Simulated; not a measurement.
# Pt4Mo2, a composed functional: a self-consistent calculation at fixed positions

Program: an electronic-structure code (development build), plane waves with its own PAW datasets. The cell is a known structure type with other elements put in, at an estimated volume. It was generated, and needn't be a real material.

## Input

Lengths are in Å, energies in eV and positions fractional. Keys for the starting density, mixing and convergence are left out.

```yaml
crystal:
  lattice:
    - [0.0, 3.544575, 3.544575]
    - [3.544575, 0.0, 3.544575]
    - [3.544575, 3.544575, 0.0]
  atoms:
    - { symbol: Pt, position: [0.625, 0.625, 0.625] }
    - { symbol: Pt, position: [0.125, 0.625, 0.625] }
    - { symbol: Pt, position: [0.625, 0.625, 0.125] }
    - { symbol: Pt, position: [0.625, 0.125, 0.625] }
    - { symbol: Mo, position: [0.0, 0.0, 0.0] }
    - { symbol: Mo, position: [0.25, 0.25, 0.25] }
kpoints:
  mp_grid: { grid: [5, 5, 5], shift: [0.0, 0.0, 0.0] }
magnetization:
  spin_polarized: false
scf:
  occupations: { method: tetrahedron }
  lower_state_search: "off"
hamiltonian:
  pseudopotentials: { kind: paw }
  xc: { exchange: { pbe: 0.81, b88: 0.19 }, correlation: vwn5 }
basis:
  ecutwfc: 420
```

## Result

- Free energy: -60499.8833 eV per cell, -10083.3139 eV per atom (its zero depends on the PAW datasets)
- Valence electrons: 100
- k-points at the start of the run: 10
- Spin: not polarised

Electrons near each atom are the smooth valence density's integral over a sphere (radii in Å: Pt 1.40, Mo 1.40). The spheres may overlap, only waves up to 11 Å⁻¹ are summed, and the values aren't ionic charges.

| Atom | Electrons |
|---|---|
| Pt 1 | 17.65 |
| Pt 2 | 17.65 |
| Pt 3 | 17.65 |
| Pt 4 | 17.65 |
| Mo 5 | 12.49 |
| Mo 6 | 12.49 |

Long-wave Fourier components of the smooth valence density, as its integral over the cell times exp(-iG·r), in electrons:

| h k l | d, Å | Re | Im |
|---|---|---|---|
| 0 1 0 | 4.093 | -9.19 | 9.19 |
| 1 0 0 | 4.093 | -9.19 | 9.19 |
| 1 1 1 | 4.093 | -9.19 | -9.19 |
| 0 0 1 | 4.093 | -9.19 | 9.19 |
| 1 -1 0 | 2.506 | 12.3 | 0.00 |
| 0 1 -1 | 2.506 | 12.3 | 0.00 |
| 1 0 -1 | 2.506 | 12.3 | 0.00 |
| 1 2 1 | 2.506 | 12.3 | 0.00 |
| 2 1 1 | 2.506 | 12.3 | 0.00 |
| 1 1 2 | 2.506 | 12.3 | 0.00 |
| 1 2 0 | 2.138 | 15.0 | 15.0 |
| 1 -1 1 | 2.138 | 15.0 | -15.0 |
| 1 -1 -1 | 2.138 | 15.0 | 15.0 |
| 2 1 0 | 2.138 | 15.0 | 15.0 |

This state isn't known to be the ground state.
